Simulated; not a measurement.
# Pt6Sn2, r2SCAN: a self-consistent calculation at fixed positions

Program: an electronic-structure code (development build), plane waves with its own PAW datasets. The cell is a known structure type with other elements put in, at an estimated volume. It was generated, and needn't be a real material.

## Input

Lengths are in Å, energies in eV and positions fractional. Keys for the starting density, mixing and convergence are left out.

```yaml
crystal:
  lattice:
    - [5.713955, 0.0, 0.0]
    - [0.0, 4.576717, 0.0]
    - [0.0, 0.0, 4.963616]
  atoms:
    - { symbol: Pt, position: [0.0, 0.25, 0.6631] }
    - { symbol: Pt, position: [0.5, 0.25, 0.6631] }
    - { symbol: Pt, position: [0.5, 0.75, 0.3369] }
    - { symbol: Pt, position: [0.0, 0.75, 0.3369] }
    - { symbol: Pt, position: [0.25, 0.75, 0.8277] }
    - { symbol: Pt, position: [0.75, 0.25, 0.1723] }
    - { symbol: Sn, position: [0.25, 0.25, 0.1687] }
    - { symbol: Sn, position: [0.75, 0.75, 0.8313] }
kpoints:
  mp_grid: { grid: [3, 4, 4], shift: [0.0, 0.5, 0.0] }
magnetization:
  spin_polarized: false
scf:
  occupations: { method: gaussian, width: 0.085 }
  lower_state_search: "off"
hamiltonian:
  pseudopotentials: { kind: paw }
  xc: r2scan
basis:
  ecutwfc: 500
```

## Result

- Free energy: -87300.2613 eV per cell, -10912.5327 eV per atom (its zero depends on the PAW datasets)
- Energy extrapolated to zero smearing: -87300.2531 eV per cell
- Valence electrons: 136
- k-points at the start of the run: 12
- Spin: not polarised

Electrons near each atom are the smooth valence density's integral over a sphere (radii in Å: Pt 1.40, Sn 1.40). The spheres may overlap, only waves up to 11 Å⁻¹ are summed, and the values aren't ionic charges.

| Atom | Electrons |
|---|---|
| Pt 1 | 17.10 |
| Pt 2 | 17.10 |
| Pt 3 | 17.10 |
| Pt 4 | 17.10 |
| Pt 5 | 17.10 |
| Pt 6 | 17.10 |
| Sn 7 | 12.34 |
| Sn 8 | 12.34 |

Long-wave Fourier components of the smooth valence density, as its integral over the cell times exp(-iG·r), in electrons:

| h k l | d, Å | Re | Im |
|---|---|---|---|
| 0 0 1 | 4.964 | -6.05 | 0.00 |
| 1 0 1 | 3.747 | 6.12 | 0.00 |
| 1 0 -1 | 3.747 | -6.12 | 0.00 |
| 1 1 0 | 3.572 | 6.54 | 0.00 |
| 1 -1 0 | 3.572 | -6.54 | 0.00 |
| 0 1 1 | 3.365 | 4.33 | 0.00 |
| 0 1 -1 | 3.365 | -4.33 | 0.00 |
| 1 1 1 | 2.899 | 2.24 | 0.00 |
| 1 1 -1 | 2.899 | 2.24 | 0.00 |
| 1 -1 1 | 2.899 | -2.24 | 0.00 |
| 1 -1 -1 | 2.899 | -2.24 | 0.00 |
| 2 0 0 | 2.857 | 5.22 | 0.00 |
| 0 0 2 | 2.482 | -33.3 | 0.00 |
| 2 0 1 | 2.476 | -33.2 | 0.00 |

This state isn't known to be the ground state.
